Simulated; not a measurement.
# I2Sb2Se4Mn2, PBE: a self-consistent calculation at fixed positions

Program: an electronic-structure code (development build), plane waves with its own PAW datasets. The cell is strained, with displaced atoms. It was generated, and needn't be a real material.

## Input

Lengths are in Å, energies in eV and positions fractional. Keys for the starting density, mixing and convergence are left out.

```yaml
crystal:
  lattice:
    - [-0.042556, 3.997685, 0.023384]
    - [6.695267, -2.069062, 0.053849]
    - [0.125032, -0.060896, -10.098612]
  atoms:
    - { symbol: I, position: [0.342619, 0.750817, 0.916169] }
    - { symbol: I, position: [0.639154, 0.280751, 0.059575] }
    - { symbol: Sb, position: [0.288103, 0.584187, 0.322197] }
    - { symbol: Sb, position: [0.713294, 0.399306, 0.683782] }
    - { symbol: Se, position: [0.055908, 0.124881, 0.726895] }
    - { symbol: Se, position: [0.923285, 0.838324, 0.260115] }
    - { symbol: Se, position: [0.304658, 0.706378, 0.550478] }
    - { symbol: Se, position: [0.665039, 0.26588, 0.456852] }
    - { symbol: Mn, position: [0.987254, 0.013682, 0.490557] }
    - { symbol: Mn, position: [0.010565, 0.008221, 0.97779] }
kpoints:
  mp_grid: { grid: [5, 3, 2], shift: [0.5, 0.5, 0.0] }
magnetization:
  spin_polarized: false
scf:
  occupations: { method: fermi_dirac }
  lower_state_search: "off"
hamiltonian:
  pseudopotentials: { kind: paw }
  xc: pbe
basis:
  ecutwfc: 420
```

## Result

- Free energy: -57667.7563 eV per cell, -5766.7756 eV per atom (its zero depends on the PAW datasets)
- Energy extrapolated to zero smearing: -57667.5017 eV per cell
- Valence electrons: 158
- k-points at the start of the run: 16
- Spin: not polarised

Electrons near each atom are the smooth valence density's integral over a sphere (radii in Å: I 1.40, Sb 1.40, Se 1.40, Mn 1.40). The spheres may overlap, only waves up to 11 Å⁻¹ are summed, and the values aren't ionic charges.

| Atom | Electrons |
|---|---|
| I 1 | 15.09 |
| I 2 | 15.05 |
| Sb 3 | 13.04 |
| Sb 4 | 13.03 |
| Se 5 | 14.99 |
| Se 6 | 14.96 |
| Se 7 | 15.02 |
| Se 8 | 15.08 |
| Mn 9 | 14.19 |
| Mn 10 | 14.14 |

Long-wave Fourier components of the smooth valence density, as its integral over the cell times exp(-iG·r), in electrons:

| h k l | d, Å | Re | Im |
|---|---|---|---|
| 0 0 1 | 10.099 | -15.7 | 4.12 |
| 0 1 0 | 6.673 | 15.4 | -1.14 |
| 0 1 1 | 5.574 | 23.0 | 5.48 |
| 0 1 -1 | 5.561 | -4.57 | -2.94 |
| 0 0 2 | 5.049 | 22.9 | 5.04 |
| 0 1 2 | 4.031 | -3.77 | -1.35 |
| 0 1 -2 | 4.022 | 32.1 | -11.7 |
| 1 -1 0 | 3.851 | 0.37 | -1.90 |
| 1 0 0 | 3.807 | 16.3 | -0.16 |
| 1 -1 -1 | 3.613 | 8.54 | -3.30 |
| 1 -1 1 | 3.584 | -0.33 | -7.89 |
| 1 0 -1 | 3.575 | -9.67 | -1.77 |
| 1 0 1 | 3.550 | 3.36 | 0.95 |
| 0 0 3 | 3.366 | 14.7 | 4.56 |

This state isn't known to be the ground state.
